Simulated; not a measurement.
# CoS4Mo2, LDA with spin-orbit coupling: a self-consistent calculation at fixed positions

Program: an electronic-structure code (development build), plane waves with its own PAW datasets. The cell matches entry 2106827 of the Crystallography Open Database, at 1.014 times its volume per atom.

## Input

Lengths are in Å, energies in eV and positions fractional. Keys for the starting density, mixing and convergence are left out.

```yaml
crystal:
  lattice:
    - [0.0, 3.292575, 0.0]
    - [3.71224, -1.646287, 5.186655]
    - [2.864369, 0.0, -5.186655]
  atoms:
    - { symbol: Co, position: [0.0, 0.0, 0.0], spin: 3, spin_axis: [0.48344, 0.0, -0.87538] }
    - { symbol: S, position: [0.3622, 0.7244, 0.0228] }
    - { symbol: S, position: [0.6378, 0.2756, 0.9772] }
    - { symbol: S, position: [0.1045, 0.209, 0.4411] }
    - { symbol: S, position: [0.8955, 0.791, 0.5589] }
    - { symbol: Mo, position: [0.2569, 0.5138, 0.3095], spin: 2, spin_axis: [0.48344, 0.0, -0.87538] }
    - { symbol: Mo, position: [0.7431, 0.4862, 0.6905], spin: 2, spin_axis: [0.48344, 0.0, -0.87538] }
kpoints:
  mp_grid: { grid: [6, 3, 4], shift: [0.5, 0.0, 0.0] }
magnetization:
  noncollinear: true
  spin_orbit: true
scf:
  occupations: { method: gaussian, width: 0.2445 }
hamiltonian:
  pseudopotentials: { kind: paw_fr }
  xc: lda
basis:
  ecutwfc: 420
```

## Result

- Free energy: -18233.9555 eV per cell, -2604.8508 eV per atom (its zero depends on the PAW datasets)
- Energy extrapolated to zero smearing: -18233.8845 eV per cell
- Valence electrons: 69
- k-points at the start of the run: 36
- Spin: spinor wavefunctions
- Total spin moment of the cell: about (-0.5, 0.2, -0.8) μB

Electrons near each atom are the smooth valence density's integral over a sphere (radii in Å: Co 1.39, S 1.32, Mo 1.40). The spheres may overlap, only waves up to 11 Å⁻¹ are summed, and the values aren't ionic charges. The spin moments are the program's own, under a smooth weight round each atom that overlaps its neighbours', so an atom can show some of a neighbour's spin and they needn't add up to the total.

| Atom | Electrons | Spin moment (x, y, z), μB |
|---|---|---|
| Co 1 | 16.70 | -0.44, 0.15, -0.70 |
| S 2 | 5.43 | -0.02, 0.01, -0.03 |
| S 3 | 5.43 | -0.02, 0.01, -0.03 |
| S 4 | 5.54 | -0.01, 0.00, -0.01 |
| S 5 | 5.54 | -0.01, 0.00, -0.01 |
| Mo 6 | 12.86 | -0.01, 0.00, -0.01 |
| Mo 7 | 12.86 | -0.01, 0.00, -0.01 |

Long-wave Fourier components of the smooth valence density, as its integral over the cell times exp(-iG·r), in electrons:

| h k l | d, Å | Re | Im |
|---|---|---|---|
| 0 1 0 | 5.757 | -6.82 | 0.00 |
| 0 0 1 | 5.348 | 7.45 | 0.00 |
| 0 1 -1 | 5.187 | 19.8 | 0.00 |
| 0 1 1 | 3.277 | 17.0 | 0.00 |
| 0 2 -1 | 3.167 | 10.2 | 0.00 |
| 1 -1 0 | 3.166 | 13.0 | 0.00 |
| 1 0 0 | 3.166 | 13.0 | 0.00 |
| 0 1 -2 | 2.960 | 19.8 | 0.00 |
| 0 2 0 | 2.878 | 18.1 | 0.00 |
| 1 0 -1 | 2.878 | 21.2 | 0.00 |
| 1 -1 1 | 2.878 | 21.2 | 0.00 |
| 0 0 2 | 2.674 | 9.05 | 0.00 |
| 0 2 -2 | 2.593 | -6.08 | 0.00 |
| 1 -1 -1 | 2.593 | -6.82 | 0.00 |

This state isn't known to be the ground state.
